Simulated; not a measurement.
# Ni2B2Nb2, r2SCAN: a self-consistent calculation at fixed positions

Program: an electronic-structure code (development build), plane waves with its own PAW datasets. The cell is disordered. It was generated, and needn't be a real material.

## Input

Lengths are in Å, energies in eV and positions fractional. Keys for the starting density, mixing and convergence are left out.

```yaml
crystal:
  lattice:
    - [4.282366, 0.35322, 0.148204]
    - [0.320645, 4.231465, -0.282636]
    - [-0.658858, 0.596037, 3.935441]
  atoms:
    - { symbol: Ni, position: [0.515501, 0.879247, 0.806348] }
    - { symbol: Ni, position: [0.45635, 0.44788, 0.388623] }
    - { symbol: B, position: [0.320263, 0.028102, 0.229406] }
    - { symbol: B, position: [0.064363, 0.940649, 0.878683] }
    - { symbol: Nb, position: [0.973729, 0.447682, 0.972649] }
    - { symbol: Nb, position: [0.845061, 0.941545, 0.353012] }
kpoints:
  mp_grid: { grid: [4, 4, 5], shift: [0.0, 0.0, 0.0] }
magnetization:
  spin_polarized: false
scf:
  occupations: { method: fermi_dirac, width: 0.0597 }
  lower_state_search: "off"
hamiltonian:
  pseudopotentials: { kind: paw }
  xc: r2scan
basis:
  ecutwfc: 500
```

## Result

- Free energy: -21129.6727 eV per cell, -3521.6121 eV per atom (its zero depends on the PAW datasets)
- Energy extrapolated to zero smearing: -21129.6528 eV per cell
- Valence electrons: 68
- k-points at the start of the run: 42
- Spin: not polarised

Electrons near each atom are the smooth valence density's integral over a sphere (radii in Å: Ni 1.38, B 1.15, Nb 1.40). The spheres may overlap, only waves up to 11 Å⁻¹ are summed, and the values aren't ionic charges.

| Atom | Electrons |
|---|---|
| Ni 1 | 18.23 |
| Ni 2 | 17.82 |
| B 3 | 3.26 |
| B 4 | 3.43 |
| Nb 5 | 11.68 |
| Nb 6 | 11.93 |

Long-wave Fourier components of the smooth valence density, as the integral over the cell of the density times exp(-iG·r), in electrons:

| h k l | d, Å | Re | Im |
|---|---|---|---|
| 1 0 0 | 4.212 | -15.1 | 3.74 |
| 0 1 0 | 4.185 | 0.43 | 6.38 |
| 0 0 1 | 3.991 | -1.33 | -1.70 |
| 1 1 0 | 3.247 | -3.64 | 1.72 |
| 1 0 -1 | 3.105 | 10.9 | 5.09 |
| 0 1 1 | 3.027 | -5.72 | 14.4 |
| 0 1 -1 | 2.767 | 14.3 | -7.51 |
| 1 -1 0 | 2.751 | 4.17 | 11.6 |
| 1 0 1 | 2.726 | 9.30 | -3.87 |
| 1 1 -1 | 2.557 | -31.9 | 2.31 |
| 1 1 1 | 2.482 | -0.42 | -29.7 |
| 1 -1 -1 | 2.434 | -11.8 | 20.9 |
| 1 -1 1 | 2.127 | -23.3 | -14.6 |
| 2 0 0 | 2.106 | 22.6 | 8.66 |

This state isn't known to be the ground state. Spin polarisation was switched off, and a magnetic state may lie much lower.
